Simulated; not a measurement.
# I6Cs2Pt, PBE: a self-consistent calculation at fixed positions

Program: an electronic-structure code (development build), plane waves with its own PAW datasets. The cell is a slab in vacuum. It was generated, and needn't be a real material.

## Input

Lengths are in Å, energies in eV and positions fractional. Keys for the starting density, mixing and convergence are left out.

```yaml
crystal:
  lattice:
    - [11.006313, 0.0, 0.0]
    - [-0.025053, -7.63387, 0.0]
    - [0.0, 0.0, 13.655072]
  atoms:
    - { symbol: I, position: [0.611554, 0.397738, 0.219129] }
    - { symbol: I, position: [0.137108, 0.402313, 0.215753] }
    - { symbol: I, position: [0.884711, 0.122434, 0.067111] }
    - { symbol: I, position: [0.376479, 0.147813, 0.075925] }
    - { symbol: I, position: [0.371296, 0.627873, 0.080167] }
    - { symbol: I, position: [0.876011, 0.645817, 0.068626] }
    - { symbol: Cs, position: [0.621291, 0.900061, 0.212502] }
    - { symbol: Cs, position: [0.122846, 0.902189, 0.215816] }
    - { symbol: Pt, position: [0.374558, 0.402734, 0.218483] }
kpoints:
  mp_grid: { grid: [2, 3, 1], shift: [0.0, 0.5, 0.0] }
magnetization:
  spin_polarized: false
scf:
  occupations: { method: fermi_dirac }
  lower_state_search: "off"
hamiltonian:
  pseudopotentials: { kind: paw }
  xc: pbe
basis:
  ecutwfc: 420
```

## Result

- Free energy: -68946.3717 eV per cell, -7660.7080 eV per atom (its zero depends on the PAW datasets)
- Energy extrapolated to zero smearing: -68946.2848 eV per cell
- Valence electrons: 138
- k-points at the start of the run: 4
- Spin: not polarised

Electrons near each atom are the smooth valence density's integral over a sphere (radii in Å: I 1.40, Cs 1.40, Pt 1.40). The spheres may overlap, only waves up to 11 Å⁻¹ are summed, and the values aren't ionic charges.

| Atom | Electrons |
|---|---|
| I 1 | 15.10 |
| I 2 | 15.10 |
| I 3 | 14.98 |
| I 4 | 15.03 |
| I 5 | 15.07 |
| I 6 | 14.97 |
| Cs 7 | 6.68 |
| Cs 8 | 6.68 |
| Pt 9 | 16.93 |

Long-wave Fourier components of the smooth valence density, as its integral over the cell times exp(-iG·r), in electrons:

| h k l | d, Å | Re | Im |
|---|---|---|---|
| 0 0 1 | 13.655 | 73.4 | -94.9 |
| 1 0 0 | 11.006 | -13.0 | -15.0 |
| 1 0 1 | 8.569 | -16.1 | 11.4 |
| 1 0 -1 | 8.569 | 14.1 | -17.2 |
| 0 1 0 | 7.634 | -26.8 | -19.1 |
| 0 0 2 | 6.827 | -18.4 | -72.6 |
| 0 1 1 | 6.663 | -22.8 | 22.8 |
| 0 1 -1 | 6.663 | 13.7 | -29.8 |
| 1 -1 0 | 6.282 | 21.9 | 3.26 |
| 1 1 0 | 6.263 | 3.39 | 21.9 |
| 1 0 2 | 5.802 | 7.01 | 18.9 |
| 1 0 -2 | 5.802 | 21.8 | 7.61 |
| 1 -1 1 | 5.707 | 10.4 | -17.5 |
| 1 -1 -1 | 5.707 | 4.04 | 19.6 |

This state isn't known to be the ground state.
